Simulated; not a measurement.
# SbCdAgCoMg2Pr, PBE: a self-consistent calculation at fixed positions

Program: an electronic-structure code (development build), plane waves with its own PAW datasets. The cell is a stack of two films. It was generated, and needn't be a real material.

## Input

Lengths are in Å, energies in eV and positions fractional. Keys for the starting density, mixing and convergence are left out.

```yaml
crystal:
  lattice:
    - [4.578454, 0.076832, 0.00758]
    - [2.222689, -4.083721, 0.023022]
    - [0.0134, -0.039255, 8.432082]
  atoms:
    - { symbol: Sb, position: [0.525606, 0.28084, 0.248543] }
    - { symbol: Cd, position: [0.86569, 0.598441, 0.042565] }
    - { symbol: Ag, position: [0.86184, 0.599695, 0.351707] }
    - { symbol: Co, position: [0.744305, 0.622721, 0.776952] }
    - { symbol: Mg, position: [0.082768, 0.949802, 0.902337] }
    - { symbol: Mg, position: [0.42143, 0.291877, 0.647821] }
    - { symbol: Pr, position: [0.076886, 0.962119, 0.510075] }
kpoints:
  mp_grid: { grid: [5, 5, 2], shift: [0.0, 0.5, 0.5] }
magnetization:
  spin_polarized: false
scf:
  occupations: { method: fermi_dirac }
  lower_state_search: "off"
hamiltonian:
  pseudopotentials: { kind: paw }
  xc: pbe
basis:
  ecutwfc: 420
```

## Result

- Free energy: -38235.2649 eV per cell, -5462.1807 eV per atom (its zero depends on the PAW datasets)
- Energy extrapolated to zero smearing: -38234.9862 eV per cell
- Valence electrons: 104
- k-points at the start of the run: 25
- Spin: not polarised

Electrons near each atom are the smooth valence density's integral over a sphere (radii in Å: Sb 1.40, Cd 1.40, Ag 1.40, Co 1.39, Mg 1.40, Pr 1.40). The spheres may overlap, only waves up to 11 Å⁻¹ are summed, and the values aren't ionic charges.

| Atom | Electrons |
|---|---|
| Sb 1 | 13.13 |
| Cd 2 | 18.98 |
| Ag 3 | 18.30 |
| Co 4 | 16.44 |
| Mg 5 | 8.91 |
| Mg 6 | 9.01 |
| Pr 7 | 10.54 |

Long-wave Fourier components of the smooth valence density, as its integral over the cell times exp(-iG·r), in electrons:

| h k l | d, Å | Re | Im |
|---|---|---|---|
| 0 0 1 | 8.432 | 0.96 | -3.38 |
| 0 0 2 | 4.216 | -6.85 | 9.85 |
| 0 1 0 | 4.120 | -24.4 | 13.9 |
| 1 0 0 | 4.058 | 15.7 | 28.0 |
| 1 1 0 | 3.946 | -22.1 | -3.14 |
| 0 1 1 | 3.716 | -12.7 | 17.6 |
| 0 1 -1 | 3.688 | -0.32 | 1.88 |
| 1 0 -1 | 3.659 | 2.06 | 10.6 |
| 1 0 1 | 3.654 | 12.3 | 7.49 |
| 1 1 1 | 3.584 | 4.02 | -1.21 |
| 1 1 -1 | 3.564 | -17.9 | -12.4 |
| 0 1 2 | 2.961 | -2.83 | 9.14 |
| 0 1 -2 | 2.933 | 26.0 | 8.45 |
| 1 0 -2 | 2.926 | 31.1 | -24.2 |

This state isn't known to be the ground state.
